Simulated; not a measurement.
# Co2S3Sb, a composed functional: a self-consistent calculation at fixed positions

Program: an electronic-structure code (development build), plane waves with its own PAW datasets. The cell is a crystal's, with a point defect. It was generated, and needn't be a real material.

## Input

Lengths are in Å, energies in eV and positions fractional. Keys for the starting density, mixing and convergence are left out.

```yaml
crystal:
  lattice:
    - [4.757766, 0.003672, -0.010079]
    - [0.00441, 5.701016, -0.00092]
    - [-0.007462, -0.000567, 3.522541]
  atoms:
    - { symbol: Co, position: [0.255343, 0.010607, 0.005749], spin: 3.0 }
    - { symbol: Co, position: [0.722405, 0.51073, 0.483253], spin: 3.0 }
    - { symbol: S, position: [0.05049, 0.369663, 0.972281] }
    - { symbol: Sb, position: [0.944173, 0.866367, 0.479549] }
    - { symbol: S, position: [0.443667, 0.608282, 0.015937] }
    - { symbol: S, position: [0.537645, 0.159561, 0.546506] }
kpoints:
  mp_grid: { grid: [4, 3, 5], shift: [0, 0, 0] }
magnetization:
  spin_polarized: true
scf:
  occupations: { method: methfessel_paxton, width: 0.0499 }
hamiltonian:
  pseudopotentials: { kind: paw }
  xc:
    exchange: pbe
    correlation: pbe
    exx: { coeff: 0.158, omega: 0.179 }
total_charge: 2
basis:
  ecutwfc: 420
```

## Result

- Free energy: -19468.0886 eV per cell, -3244.6814 eV per atom (its zero depends on the PAW datasets)
- Energy extrapolated to zero smearing: -19468.0887 eV per cell
- Valence electrons: 65
- k-points at the start of the run: 31
- Spin: collinear
- Total spin moment of the cell: about 1.0 μB

Electrons near each atom are the smooth valence density's integral over a sphere (radii in Å: Co 1.39, S 1.32, Sb 1.40). The spheres may overlap, only waves up to 11 Å⁻¹ are summed, and the values aren't ionic charges. The spin moments are the program's own, from other spheres that don't overlap.

| Atom | Electrons | Spin moment, μB |
|---|---|---|
| Co 1 | 16.75 | 1.14 |
| Co 2 | 16.98 | -0.03 |
| S 3 | 5.07 | -0.03 |
| Sb 4 | 13.04 | -0.03 |
| S 5 | 5.16 | -0.04 |
| S 6 | 5.24 | 0.05 |

Long-wave Fourier components of the smooth valence density, as its integral over the cell times exp(-iG·r), in electrons:

| h k l | d, Å | Re | Im |
|---|---|---|---|
| 0 1 0 | 5.701 | 4.07 | 4.88 |
| 1 0 0 | 4.758 | 3.85 | 2.07 |
| 1 1 0 | 3.656 | 2.97 | -17.3 |
| 1 -1 0 | 3.650 | 10.6 | -28.2 |
| 0 0 1 | 3.522 | -6.65 | -2.05 |
| 0 1 -1 | 2.997 | 12.3 | -6.80 |
| 0 1 1 | 2.996 | 16.2 | -5.96 |
| 0 2 0 | 2.850 | 22.6 | 3.01 |
| 1 0 -1 | 2.837 | -5.04 | -28.1 |
| 1 0 1 | 2.825 | -2.88 | -29.7 |
| 1 1 -1 | 2.541 | -3.18 | -8.98 |
| 1 -1 -1 | 2.538 | -5.77 | 9.08 |
| 1 1 1 | 2.532 | -5.39 | -11.1 |
| 1 -1 1 | 2.531 | -9.42 | 5.54 |

This state isn't known to be the ground state.
